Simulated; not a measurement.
# Sn4Cd4S16Li7, r2SCAN: a self-consistent calculation at fixed positions

Program: an electronic-structure code (development build), plane waves with its own PAW datasets. The cell is a crystal's, with a point defect. It was generated, and needn't be a real material.

## Input

Lengths are in Å, energies in eV and positions fractional. Keys for the starting density, mixing and convergence are left out.

```yaml
crystal:
  lattice:
    - [7.871863, -0.130453, 0.0358]
    - [-0.114266, 7.00281, 0.17975]
    - [0.058398, 0.334748, 12.927904]
  atoms:
    - { symbol: Sn, position: [0.507016, 0.12747, 0.390423] }
    - { symbol: Sn, position: [0.516951, 0.198941, 0.879834] }
    - { symbol: Sn, position: [0.998967, 0.824726, 0.159193] }
    - { symbol: Sn, position: [0.975953, 0.83202, 0.661988] }
    - { symbol: Cd, position: [0.505385, 0.841348, 0.152287] }
    - { symbol: Cd, position: [0.503088, 0.837804, 0.660355] }
    - { symbol: Cd, position: [0.020524, 0.151409, 0.399107] }
    - { symbol: Cd, position: [0.032186, 0.16378, 0.903783] }
    - { symbol: S, position: [0.488859, 0.195966, 0.078093] }
    - { symbol: S, position: [0.540693, 0.1876, 0.588451] }
    - { symbol: S, position: [0.992204, 0.845149, 0.33452] }
    - { symbol: S, position: [0.003136, 0.797966, 0.838767] }
    - { symbol: S, position: [0.502566, 0.858515, 0.338423] }
    - { symbol: S, position: [0.497941, 0.858763, 0.845776] }
    - { symbol: S, position: [0.973652, 0.16001, 0.104923] }
    - { symbol: S, position: [0.01123, 0.139865, 0.618845] }
    - { symbol: S, position: [0.249707, 0.315552, 0.338143] }
    - { symbol: S, position: [0.257133, 0.334599, 0.839455] }
    - { symbol: S, position: [0.236223, 0.682719, 0.075637] }
    - { symbol: S, position: [0.254113, 0.641552, 0.587114] }
    - { symbol: S, position: [0.745239, 0.343296, 0.336895] }
    - { symbol: S, position: [0.744203, 0.34251, 0.828296] }
    - { symbol: S, position: [0.718198, 0.65592, 0.085075] }
    - { symbol: S, position: [0.750871, 0.652456, 0.578695] }
    - { symbol: Li, position: [0.205288, 0.309372, 0.151927] }
    - { symbol: Li, position: [0.250635, 0.319516, 0.656402] }
    - { symbol: Li, position: [0.298436, 0.665591, 0.396027] }
    - { symbol: Li, position: [0.244382, 0.678758, 0.897374] }
    - { symbol: Li, position: [0.730461, 0.331429, 0.657265] }
    - { symbol: Li, position: [0.742526, 0.692688, 0.407882] }
    - { symbol: Li, position: [0.727692, 0.67422, 0.897118] }
kpoints:
  mp_grid: { grid: [3, 3, 2], shift: [0.5, 0.0, 0.5] }
magnetization:
  spin_polarized: false
scf:
  occupations: { method: fermi_dirac }
  lower_state_search: "off"
hamiltonian:
  pseudopotentials: { kind: paw }
  xc: r2scan
basis:
  ecutwfc: 500
```

## Result

- Free energy: -73178.0617 eV per cell, -2360.5826 eV per atom (its zero depends on the PAW datasets)
- Energy extrapolated to zero smearing: -73177.9403 eV per cell
- Valence electrons: 253
- k-points at the start of the run: 9
- Spin: not polarised

Electrons near each atom are the smooth valence density's integral over a sphere (radii in Å: Sn 1.40, Cd 1.40, S 1.32, Li 1.40). The spheres may overlap, only waves up to 11 Å⁻¹ are summed, and the values aren't ionic charges.

| Atom | Electrons |
|---|---|
| Sn 1 | 12.55 |
| Sn 2 | 12.56 |
| Sn 3 | 12.31 |
| Sn 4 | 12.43 |
| Cd 5 | 18.85 |
| Cd 6 | 18.76 |
| Cd 7 | 18.91 |
| Cd 8 | 18.76 |
| S 9 | 5.18 |
| S 10 | 5.34 |
| S 11 | 5.53 |
| S 12 | 5.45 |
| S 13 | 5.82 |
| S 14 | 5.44 |
| S 15 | 5.31 |
| S 16 | 5.47 |
| S 17 | 5.48 |
| S 18 | 5.57 |
| S 19 | 5.34 |
| S 20 | 5.26 |
| S 21 | 5.23 |
| S 22 | 5.61 |
| S 23 | 5.26 |
| S 24 | 5.37 |
| Li 25 | 2.90 |
| Li 26 | 2.93 |
| Li 27 | 2.83 |
| Li 28 | 3.05 |
| Li 29 | 3.38 |
| Li 30 | 2.99 |
| Li 31 | 2.89 |

Long-wave Fourier components of the smooth valence density, as its integral over the cell times exp(-iG·r), in electrons:

| h k l | d, Å | Re | Im |
|---|---|---|---|
| 0 0 1 | 12.915 | -0.12 | 4.23 |
| 1 0 0 | 7.868 | -2.58 | -2.15 |
| 0 1 0 | 6.993 | 54.7 | 2.36 |
| 1 0 1 | 6.750 | -1.88 | -6.24 |
| 1 0 -1 | 6.689 | 3.04 | -2.37 |
| 0 0 2 | 6.457 | -10.1 | 5.21 |
| 0 1 1 | 6.287 | 0.15 | -5.77 |
| 0 1 -1 | 6.020 | -6.55 | 6.13 |
| 1 -1 0 | 5.315 | 8.04 | 17.5 |
| 1 1 0 | 5.143 | -6.20 | -18.9 |
| 1 0 2 | 5.017 | 12.9 | 16.9 |
| 1 -1 -1 | 4.972 | -2.05 | -1.11 |
| 1 0 -2 | 4.966 | 2.42 | -20.9 |
| 0 1 2 | 4.871 | 66.4 | -20.0 |

This state isn't known to be the ground state.
